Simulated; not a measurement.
# Os2Pd6, revPBE: a self-consistent calculation at fixed positions

Program: an electronic-structure code (development build), plane waves with its own PAW datasets. The cell is a known structure type with other elements put in, then strained and with its atoms displaced. It was generated, and needn't be a real material.

## Input

Lengths are in Å, energies in eV and positions fractional. Keys for the starting density, mixing and convergence are left out.

```yaml
crystal:
  lattice:
    - [4.67175, 0.053554, 0.038159]
    - [0.053554, 4.779633, -0.071432]
    - [0.038159, -0.071432, 4.825234]
  atoms:
    - { symbol: Os, position: [0.996767, 0.002445, 0.997758] }
    - { symbol: Os, position: [0.474586, 0.503075, 0.503609] }
    - { symbol: Pd, position: [0.266856, 0.971057, 0.51248] }
    - { symbol: Pd, position: [0.518559, 0.762523, 0.000772] }
    - { symbol: Pd, position: [0.775102, 0.049558, 0.513491] }
    - { symbol: Pd, position: [0.476126, 0.254827, 0.976444] }
    - { symbol: Pd, position: [0.023646, 0.486234, 0.765665] }
    - { symbol: Pd, position: [0.988766, 0.494526, 0.300849] }
kpoints:
  mp_grid: { grid: [4, 4, 4], shift: [0.0, 0.0, 0.0] }
magnetization:
  spin_polarized: false
scf:
  occupations: { method: tetrahedron }
  lower_state_search: "off"
hamiltonian:
  pseudopotentials: { kind: paw }
  xc: revpbe
basis:
  ecutwfc: 420
```

## Result

- Free energy: -64651.0386 eV per cell, -8081.3798 eV per atom (its zero depends on the PAW datasets)
- Valence electrons: 140
- k-points at the start of the run: 36
- Spin: not polarised

Electrons near each atom are the smooth valence density's integral over a sphere (radii in Å: Os 1.40, Pd 1.40). The spheres may overlap, only waves up to 11 Å⁻¹ are summed, and the values aren't ionic charges.

| Atom | Electrons |
|---|---|
| Os 1 | 14.97 |
| Os 2 | 15.13 |
| Pd 3 | 17.92 |
| Pd 4 | 17.77 |
| Pd 5 | 17.88 |
| Pd 6 | 17.83 |
| Pd 7 | 17.95 |
| Pd 8 | 17.87 |

Long-wave Fourier components of the smooth valence density, as its integral over the cell times exp(-iG·r), in electrons:

| h k l | d, Å | Re | Im |
|---|---|---|---|
| 0 0 1 | 4.823 | -3.30 | 5.74 |
| 0 1 0 | 4.777 | -0.17 | -3.67 |
| 1 0 0 | 4.670 | 0.98 | -3.47 |
| 0 1 -1 | 3.446 | -3.57 | 0.05 |
| 1 0 1 | 3.383 | -5.29 | -0.30 |
| 1 1 0 | 3.379 | -2.39 | -0.24 |
| 0 1 1 | 3.344 | 1.83 | 2.66 |
| 1 0 -1 | 3.328 | -11.2 | 2.35 |
| 1 -1 0 | 3.302 | -7.66 | 5.16 |
| 1 1 -1 | 2.779 | -3.31 | 0.37 |
| 1 -1 1 | 2.767 | 8.17 | -0.84 |
| 1 1 1 | 2.755 | -10.0 | 0.53 |
| 1 -1 -1 | 2.684 | 10.7 | -0.82 |
| 0 0 2 | 2.412 | 34.0 | 6.98 |

This state isn't known to be the ground state.
